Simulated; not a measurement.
# Cs3Cl6Sc, PBE: a self-consistent calculation at fixed positions

Program: an electronic-structure code (development build), plane waves with its own PAW datasets. The cell is strained, with displaced atoms. It was generated, and needn't be a real material.

## Input

Lengths are in Å, energies in eV and positions fractional. Keys for the starting density, mixing and convergence are left out.

```yaml
crystal:
  lattice:
    - [-0.026736, 5.644625, 5.634279]
    - [5.89305, -0.077653, 5.685196]
    - [5.857241, 5.659733, -0.041844]
  atoms:
    - { symbol: Cs, position: [0.219366, 0.240828, 0.261669] }
    - { symbol: Cs, position: [0.726553, 0.772722, 0.771118] }
    - { symbol: Cs, position: [0.503842, 0.490528, 0.529565] }
    - { symbol: Cl, position: [0.254458, 0.778074, 0.739503] }
    - { symbol: Cl, position: [0.737629, 0.261823, 0.770469] }
    - { symbol: Cl, position: [0.747448, 0.23567, 0.252189] }
    - { symbol: Cl, position: [0.245067, 0.765817, 0.250305] }
    - { symbol: Cl, position: [0.757719, 0.748878, 0.23585] }
    - { symbol: Cl, position: [0.252286, 0.239804, 0.737168] }
    - { symbol: Sc, position: [0.010447, 0.005228, 0.991162] }
kpoints:
  mp_grid: { grid: [3, 3, 3], shift: [0.5, 0.0, 0.0] }
magnetization:
  spin_polarized: false
scf:
  occupations: { method: fermi_dirac }
  lower_state_search: "off"
hamiltonian:
  pseudopotentials: { kind: paw }
  xc: pbe
basis:
  ecutwfc: 420
```

## Result

- Free energy: -25643.0016 eV per cell, -2564.3002 eV per atom (its zero depends on the PAW datasets)
- Energy extrapolated to zero smearing: -25643.0016 eV per cell
- Valence electrons: 80
- k-points at the start of the run: 14
- Spin: not polarised

Electrons near each atom are the smooth valence density's integral over a sphere (radii in Å: Cs 1.40, Cl 1.28, Sc 1.40). The spheres may overlap, only waves up to 11 Å⁻¹ are summed, and the values aren't ionic charges.

| Atom | Electrons |
|---|---|
| Cs 1 | 6.67 |
| Cs 2 | 6.66 |
| Cs 3 | 6.83 |
| Cl 4 | 6.19 |
| Cl 5 | 6.22 |
| Cl 6 | 6.17 |
| Cl 7 | 6.17 |
| Cl 8 | 6.18 |
| Cl 9 | 6.20 |
| Sc 10 | 9.03 |

Long-wave Fourier components of the smooth valence density, as its integral over the cell times exp(-iG·r), in electrons:

| h k l | d, Å | Re | Im |
|---|---|---|---|
| 0 1 0 | 6.705 | 5.84 | -0.82 |
| 0 0 1 | 6.650 | 3.13 | 1.61 |
| 1 0 0 | 6.624 | 2.21 | -0.36 |
| 1 1 1 | 6.583 | 2.58 | 0.56 |
| 0 1 1 | 5.888 | 14.6 | 1.07 |
| 1 0 1 | 5.690 | 14.3 | -1.25 |
| 1 1 0 | 5.680 | 14.4 | -3.24 |
| 1 -1 0 | 4.114 | 11.9 | -1.07 |
| 1 2 1 | 4.091 | 11.9 | -3.60 |
| 1 0 -1 | 4.085 | 11.5 | 5.07 |
| 1 1 2 | 4.070 | 11.5 | 1.05 |
| 0 1 -1 | 4.053 | 11.6 | 1.09 |
| 2 1 1 | 3.988 | 11.2 | -0.28 |
| 0 2 1 | 3.545 | -0.74 | 0.80 |

This state isn't known to be the ground state.
